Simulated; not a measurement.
# NaF6P, PBE: a self-consistent calculation at fixed positions

Program: an electronic-structure code (development build), plane waves with its own PAW datasets. The cell matches entry 1521416 of the Crystallography Open Database, at 1.044 times its volume per atom.

## Input

Lengths are in Å, energies in eV and positions fractional. Keys for the starting density, mixing and convergence are left out.

```yaml
crystal:
  lattice:
    - [0.0, 3.862233, 3.862233]
    - [3.862233, 0.0, 3.862233]
    - [3.862233, 3.862233, 0.0]
  atoms:
    - { symbol: Na, position: [0.5, 0.5, 0.5] }
    - { symbol: F, position: [0.7971, 0.2029, 0.2029] }
    - { symbol: F, position: [0.2029, 0.7971, 0.2029] }
    - { symbol: F, position: [0.2029, 0.7971, 0.7971] }
    - { symbol: F, position: [0.7971, 0.2029, 0.7971] }
    - { symbol: F, position: [0.2029, 0.2029, 0.7971] }
    - { symbol: F, position: [0.7971, 0.7971, 0.2029] }
    - { symbol: P, position: [0.0, 0.0, 0.0] }
kpoints:
  mp_grid: { grid: [4, 4, 4], shift: [0.0, 0.0, 0.0] }
magnetization:
  spin_polarized: false
scf:
  occupations: { method: fermi_dirac }
  lower_state_search: "off"
hamiltonian:
  pseudopotentials: { kind: paw }
  xc: pbe
basis:
  ecutwfc: 420
```

## Result

- Free energy: -7096.9204 eV per cell, -887.1150 eV per atom (its zero depends on the PAW datasets)
- Energy extrapolated to zero smearing: -7096.9204 eV per cell
- Valence electrons: 56
- k-points at the start of the run: 8
- Spin: not polarised

Electrons near each atom are the smooth valence density's integral over a sphere (radii in Å: Na 1.40, F 0.96, P 1.39). The spheres may overlap, only waves up to 11 Å⁻¹ are summed, and the values aren't ionic charges.

| Atom | Electrons |
|---|---|
| Na 1 | 8.32 |
| F 2 | 6.89 |
| F 3 | 6.89 |
| F 4 | 6.89 |
| F 5 | 6.89 |
| F 6 | 6.89 |
| F 7 | 6.89 |
| P 8 | 12.59 |

Long-wave Fourier components of the smooth valence density, as its integral over the cell times exp(-iG·r), in electrons:

| h k l | d, Å | Re | Im |
|---|---|---|---|
| 0 0 1 | 4.460 | 6.17 | 0.00 |
| 0 1 0 | 4.460 | 6.17 | 0.00 |
| 1 0 0 | 4.460 | 6.17 | 0.00 |
| 1 1 1 | 4.460 | 6.17 | 0.00 |
| 0 1 1 | 3.862 | 23.6 | 0.00 |
| 1 0 1 | 3.862 | 23.6 | 0.00 |
| 1 1 0 | 3.862 | 23.6 | 0.00 |
| 0 1 -1 | 2.731 | 0.66 | 0.00 |
| 1 0 -1 | 2.731 | 0.66 | 0.00 |
| 1 1 2 | 2.731 | 0.66 | 0.00 |
| 1 2 1 | 2.731 | 0.66 | 0.00 |
| 1 -1 0 | 2.731 | 0.66 | 0.00 |
| 2 1 1 | 2.731 | 0.66 | 0.00 |
| 0 1 2 | 2.329 | -7.00 | 0.00 |

This state isn't known to be the ground state.
